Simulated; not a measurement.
# Br8Na4Ta4, PBE: a self-consistent calculation at fixed positions

Program: an electronic-structure code (development build), plane waves with its own PAW datasets. The cell is a known structure type with other elements put in, then strained and with its atoms displaced. It was generated, and needn't be a real material.

## Input

Lengths are in Å, energies in eV and positions fractional. Keys for the starting density, mixing and convergence are left out.

```yaml
crystal:
  lattice:
    - [0.19973, 7.759088, 4.133165]
    - [5.678365, 0.188007, 4.168853]
    - [5.695404, 0.127301, -3.96839]
  atoms:
    - { symbol: Br, position: [0.102132, 0.186532, 0.03509] }
    - { symbol: Br, position: [0.118103, 0.648727, 0.584331] }
    - { symbol: Br, position: [0.857208, 0.831711, 0.905451] }
    - { symbol: Br, position: [0.894557, 0.298063, 0.406435] }
    - { symbol: Br, position: [0.626364, 0.933463, 0.265479] }
    - { symbol: Br, position: [0.620103, 0.436122, 0.857336] }
    - { symbol: Br, position: [0.372454, 0.066283, 0.749947] }
    - { symbol: Br, position: [0.34404, 0.563226, 0.138982] }
    - { symbol: Na, position: [0.162169, 0.365299, 0.352803] }
    - { symbol: Na, position: [0.887441, 0.583962, 0.684247] }
    - { symbol: Na, position: [0.606108, 0.212924, 0.566782] }
    - { symbol: Na, position: [0.367649, 0.814645, 0.459152] }
    - { symbol: Ta, position: [0.598893, 0.701797, 0.998732] }
    - { symbol: Ta, position: [0.368517, 0.317933, 0.908365] }
    - { symbol: Ta, position: [0.058542, 0.984562, 0.747292] }
    - { symbol: Ta, position: [0.89027, 0.055547, 0.187547] }
kpoints:
  mp_grid: { grid: [3, 3, 3], shift: [0.5, 0.0, 0.5] }
magnetization:
  spin_polarized: false
scf:
  occupations: { method: fermi_dirac }
  lower_state_search: "off"
hamiltonian:
  pseudopotentials: { kind: paw }
  xc: pbe
basis:
  ecutwfc: 420
```

## Result

- Free energy: -67935.6569 eV per cell, -4245.9786 eV per atom (its zero depends on the PAW datasets)
- Energy extrapolated to zero smearing: -67935.4141 eV per cell
- Valence electrons: 144
- k-points at the start of the run: 14
- Spin: not polarised

Electrons near each atom are the smooth valence density's integral over a sphere (radii in Å: Br 1.40, Na 1.40, Ta 1.40). The spheres may overlap, only waves up to 11 Å⁻¹ are summed, and the values aren't ionic charges.

| Atom | Electrons |
|---|---|
| Br 1 | 6.21 |
| Br 2 | 6.28 |
| Br 3 | 6.22 |
| Br 4 | 6.38 |
| Br 5 | 6.16 |
| Br 6 | 6.40 |
| Br 7 | 6.51 |
| Br 8 | 6.15 |
| Na 9 | 8.40 |
| Na 10 | 8.48 |
| Na 11 | 8.29 |
| Na 12 | 8.25 |
| Ta 13 | 11.34 |
| Ta 14 | 11.37 |
| Ta 15 | 11.20 |
| Ta 16 | 11.08 |

Long-wave Fourier components of the smooth valence density, as its integral over the cell times exp(-iG·r), in electrons:

| h k l | d, Å | Re | Im |
|---|---|---|---|
| 1 0 0 | 7.719 | 2.65 | -1.47 |
| 1 1 0 | 6.217 | 2.49 | 1.53 |
| 0 0 1 | 6.087 | 7.62 | 10.9 |
| 0 1 0 | 6.021 | 5.74 | -5.72 |
| 1 0 -1 | 6.002 | -12.6 | 6.20 |
| 0 1 1 | 5.681 | -4.26 | -0.98 |
| 1 1 1 | 4.699 | -3.02 | -3.65 |
| 1 -1 -1 | 4.461 | -1.03 | 0.30 |
| 2 1 0 | 4.162 | 7.06 | 3.22 |
| 1 0 1 | 4.090 | -6.74 | 4.08 |
| 1 1 -1 | 4.068 | 2.97 | 1.42 |
| 2 0 -1 | 4.013 | 0.85 | -6.46 |
| 1 -1 0 | 3.988 | 14.0 | 7.50 |
| 2 0 0 | 3.860 | 8.95 | 3.63 |

This state isn't known to be the ground state.
